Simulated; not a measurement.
# HgC2N2Se2, HSE06: a self-consistent calculation at fixed positions

Program: an electronic-structure code (development build), plane waves with its own PAW datasets. The cell is a known structure type with other elements put in, then strained and with its atoms displaced. It was generated, and needn't be a real material.

## Input

Lengths are in Å, energies in eV and positions fractional. Keys for the starting density, mixing and convergence are left out.

```yaml
crystal:
  lattice:
    - [0.023495, 3.979847, -0.017669]
    - [5.619323, -1.956508, -0.000413]
    - [1.801609, 0.038763, -6.430604]
  atoms:
    - { symbol: Hg, position: [0.991629, 0.999472, 0.001325] }
    - { symbol: C, position: [0.758347, 0.521632, 0.786107] }
    - { symbol: C, position: [0.243066, 0.48145, 0.2147] }
    - { symbol: "N", position: [0.862975, 0.730634, 0.834258] }
    - { symbol: "N", position: [0.133457, 0.2714, 0.169753] }
    - { symbol: Se, position: [0.61972, 0.238141, 0.730054] }
    - { symbol: Se, position: [0.374634, 0.768158, 0.261537] }
kpoints:
  mp_grid: { grid: [3, 2, 2], shift: [0, 0, 0] }
magnetization:
  spin_polarized: false
scf:
  occupations: { method: fermi_dirac }
hamiltonian:
  pseudopotentials: { kind: paw }
  xc: hse06
basis:
  ecutwfc: 420
```

## Result

The hybrid ran on the mesh above. Its free energy and density were then corrected to a 5×4×3 mesh, by adding the change that a PBE run showed between the two meshes.

- Free energy: -26021.9094 eV per cell, -3717.4156 eV per atom (its zero depends on the PAW datasets)
- Valence electrons: 70
- k-points at the start of the run: 8
- Spin: not polarised

Electrons near each atom are the smooth valence density's integral over a sphere (radii in Å: Hg 1.40, C 1.06, N 1.02, Se 1.40). The spheres may overlap, only waves up to 11 Å⁻¹ are summed, and the values aren't ionic charges.

| Atom | Electrons |
|---|---|
| Hg 1 | 18.70 |
| C 2 | 4.32 |
| C 3 | 4.35 |
| N 4 | 5.08 |
| N 5 | 5.08 |
| Se 6 | 15.41 |
| Se 7 | 15.45 |

Long-wave Fourier components of the smooth valence density, as its integral over the cell times exp(-iG·r), in electrons:

| h k l | d, Å | Re | Im |
|---|---|---|---|
| 0 0 1 | 6.427 | 21.0 | -0.28 |
| 0 1 0 | 5.420 | 11.9 | 0.07 |
| 0 1 1 | 4.841 | 32.7 | 0.27 |
| 1 0 0 | 3.747 | 2.35 | 0.51 |
| 1 -1 0 | 3.725 | 1.45 | 0.12 |
| 0 1 -1 | 3.680 | -4.29 | 1.33 |
| 1 0 1 | 3.391 | -8.01 | 0.00 |
| 1 -1 -1 | 3.349 | -6.76 | 0.52 |
| 0 0 2 | 3.214 | -16.7 | -1.27 |
| 0 1 2 | 3.167 | 5.00 | -0.26 |
| 1 -1 1 | 3.110 | 39.9 | 1.59 |
| 1 0 -1 | 3.102 | 40.8 | 0.78 |
| 0 2 1 | 2.782 | 17.9 | -0.10 |
| 0 2 0 | 2.710 | -11.0 | 0.89 |

This state isn't known to be the ground state.
